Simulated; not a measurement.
# Ta2C, PBE: a self-consistent calculation at fixed positions

Program: an electronic-structure code (development build), plane waves with its own PAW datasets. The cell matches entry 8101059 of the Crystallography Open Database, at 0.987 times its volume per atom.

## Input

Lengths are in Å, energies in eV and positions fractional. Keys for the starting density, mixing and convergence are left out.

```yaml
crystal:
  lattice:
    - [3.092291, 0.0, 0.0]
    - [-1.546145, 2.678004, 0.0]
    - [0.0, 0.0, 4.924726]
  atoms:
    - { symbol: Ta, position: [0.3333, 0.6667, 0.25201] }
    - { symbol: Ta, position: [0.6667, 0.3333, 0.74799] }
    - { symbol: C, position: [0.0, 0.0, 0.0] }
kpoints:
  mp_grid: { grid: [7, 7, 4], shift: [0.0, 0.0, 0.5] }
magnetization:
  spin_polarized: false
scf:
  occupations: { method: fermi_dirac }
  lower_state_search: "off"
hamiltonian:
  pseudopotentials: { kind: paw }
  xc: pbe
basis:
  ecutwfc: 420
```

## Result

- Free energy: -20117.2772 eV per cell, -6705.7591 eV per atom (its zero depends on the PAW datasets)
- Energy extrapolated to zero smearing: -20117.2635 eV per cell
- Valence electrons: 30
- k-points at the start of the run: 56
- Spin: not polarised

Electrons near each atom are the smooth valence density's integral over a sphere (radii in Å: Ta 1.40, C 1.06). The spheres may overlap, only waves up to 11 Å⁻¹ are summed, and the values aren't ionic charges.

| Atom | Electrons |
|---|---|
| Ta 1 | 11.48 |
| Ta 2 | 11.48 |
| C 3 | 4.20 |

Long-wave Fourier components of the smooth valence density, as its integral over the cell times exp(-iG·r), in electrons:

| h k l | d, Å | Re | Im |
|---|---|---|---|
| 0 0 1 | 4.925 | 2.99 | 0.00 |
| 1 0 0 | 2.678 | -3.57 | 0.00 |
| 0 1 0 | 2.678 | -3.57 | 0.00 |
| 1 -1 0 | 2.678 | -3.57 | 0.00 |
| 0 0 2 | 2.462 | -8.05 | 0.00 |
| 0 1 1 | 2.353 | 9.79 | 0.00 |
| 0 1 -1 | 2.353 | -6.22 | 0.00 |
| 1 0 1 | 2.353 | -6.22 | 0.00 |
| 1 0 -1 | 2.353 | 9.79 | 0.00 |
| 1 -1 1 | 2.353 | 9.79 | 0.00 |
| 1 -1 -1 | 2.353 | -6.21 | 0.00 |
| 1 0 2 | 1.813 | 3.74 | 0.00 |
| 1 0 -2 | 1.813 | 3.69 | 0.00 |
| 0 1 2 | 1.813 | 3.69 | 0.00 |

This state isn't known to be the ground state.
